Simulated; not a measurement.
# Ge2BaAl2, a composed functional: a self-consistent calculation at fixed positions

Program: an electronic-structure code (development build), plane waves with its own PAW datasets. The cell is a known structure type with other elements put in, at an estimated volume, with no exact symmetry. It was generated, and needn't be a real material.

## Input

Lengths are in Å, energies in eV and positions fractional. Keys for the starting density, mixing and convergence are left out.

```yaml
crystal:
  lattice:
    - [-0.05467426, 4.07192312, -0.01604701]
    - [4.09208484, -0.05467426, 0.02704358]
    - [1.97523849, 2.03441717, -6.50463928]
  atoms:
    - { symbol: Ge, position: [0.435459, 0.344196, 0.275492] }
    - { symbol: Ge, position: [0.644571, 0.671521, 0.634706] }
    - { symbol: Ba, position: [0.009741, 0.970009, 0.997462] }
    - { symbol: Al, position: [0.765506, 0.219286, 0.51118] }
    - { symbol: Al, position: [0.195612, 0.684023, 0.471642] }
kpoints:
  mp_grid: { grid: [5, 5, 3], shift: [0.5, 0.5, 0.5] }
magnetization:
  spin_polarized: false
scf:
  occupations: { method: fermi_dirac, width: 0.017 }
  lower_state_search: "off"
hamiltonian:
  pseudopotentials: { kind: paw }
  xc: { exchange: { pbe: 0.24, b88: 0.76 }, correlation: pbesol }
basis:
  ecutwfc: 420
```

## Result

- Free energy: -15677.9151 eV per cell, -3135.5830 eV per atom (its zero depends on the PAW datasets)
- Energy extrapolated to zero smearing: -15677.9150 eV per cell
- Valence electrons: 44
- k-points at the start of the run: 38
- Spin: not polarised

Electrons near each atom are the smooth valence density's integral over a sphere (radii in Å: Ge 1.40, Ba 1.40, Al 1.40). The spheres may overlap, only waves up to 11 Å⁻¹ are summed, and the values aren't ionic charges.

| Atom | Electrons |
|---|---|
| Ge 1 | 13.28 |
| Ge 2 | 13.63 |
| Ba 3 | 7.38 |
| Al 4 | 2.73 |
| Al 5 | 2.67 |

Long-wave Fourier components of the smooth valence density, as its integral over the cell times exp(-iG·r), in electrons:

| h k l | d, Å | Re | Im |
|---|---|---|---|
| 0 0 1 | 6.510 | -7.15 | -3.20 |
| 0 1 0 | 3.917 | -6.84 | 1.46 |
| 1 0 1 | 3.894 | -0.56 | -0.53 |
| 0 1 1 | 3.888 | -6.58 | -1.65 |
| 1 0 0 | 3.877 | -11.6 | 4.17 |
| 0 0 2 | 3.255 | -5.66 | -6.67 |
| 0 1 -1 | 2.996 | 21.7 | -5.76 |
| 1 0 2 | 2.980 | 21.9 | 5.86 |
| 1 0 -1 | 2.958 | 18.1 | -9.08 |
| 0 1 2 | 2.957 | 19.6 | 9.97 |
| 1 -1 0 | 2.925 | 19.8 | -4.23 |
| 1 1 1 | 2.848 | 20.4 | -0.28 |
| 1 -1 1 | 2.683 | -9.97 | -1.74 |
| 1 -1 -1 | 2.653 | 1.93 | -0.28 |

This state isn't known to be the ground state.
